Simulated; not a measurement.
# NiSbMn, a composed functional: a self-consistent calculation at fixed positions

Program: an electronic-structure code (development build), plane waves with its own PAW datasets. The cell matches entry 1538783 of the Crystallography Open Database, at 1.021 times its volume per atom.

## Input

Lengths are in Å, energies in eV and positions fractional. Keys for the starting density, mixing and convergence are left out.

```yaml
crystal:
  lattice:
    - [0.0, 2.972869, 2.972869]
    - [2.972869, 0.0, 2.972869]
    - [2.972869, 2.972869, 0.0]
  atoms:
    - { symbol: Ni, position: [0.5, 0.5, 0.5] }
    - { symbol: Sb, position: [0.0, 0.0, 0.0] }
    - { symbol: Mn, position: [0.25, 0.25, 0.25] }
kpoints:
  mp_grid: { grid: [5, 5, 5], shift: [0.0, 0.0, 0.0] }
magnetization:
  spin_polarized: false
scf:
  occupations: { method: fermi_dirac, width: 0.0103 }
  lower_state_search: "off"
hamiltonian:
  pseudopotentials: { kind: paw }
  xc: { exchange: { rpbe: 0.52, slater: 0.48 }, correlation: lyp }
basis:
  ecutwfc: 420
```

## Result

- Free energy: -16042.3703 eV per cell, -5347.4568 eV per atom (its zero depends on the PAW datasets)
- Energy extrapolated to zero smearing: -16042.3677 eV per cell
- Valence electrons: 48
- k-points at the start of the run: 10
- Spin: not polarised

Electrons near each atom are the smooth valence density's integral over a sphere (radii in Å: Ni 1.38, Sb 1.40, Mn 1.40). The spheres may overlap, only waves up to 11 Å⁻¹ are summed, and the values aren't ionic charges.

| Atom | Electrons |
|---|---|
| Ni 1 | 17.54 |
| Sb 2 | 13.29 |
| Mn 3 | 14.81 |

Long-wave Fourier components of the smooth valence density, as its integral over the cell times exp(-iG·r), in electrons:

| h k l | d, Å | Re | Im |
|---|---|---|---|
| 0 0 1 | 3.433 | -4.59 | -11.2 |
| 0 1 0 | 3.433 | -4.59 | -11.2 |
| 1 0 0 | 3.433 | -4.59 | -11.2 |
| 1 1 1 | 3.433 | -4.59 | 11.2 |
| 0 1 1 | 2.973 | 11.9 | 0.00 |
| 1 0 1 | 2.973 | 11.9 | 0.00 |
| 1 1 0 | 2.973 | 11.9 | 0.00 |
| 1 2 1 | 2.102 | 24.9 | 0.00 |
| 2 1 1 | 2.102 | 24.9 | 0.00 |
| 0 1 -1 | 2.102 | 24.9 | 0.00 |
| 1 0 -1 | 2.102 | 24.9 | 0.00 |
| 1 1 2 | 2.102 | 24.9 | 0.00 |
| 1 -1 0 | 2.102 | 24.9 | 0.00 |
| 0 1 2 | 1.793 | -4.45 | 6.56 |

This state isn't known to be the ground state.
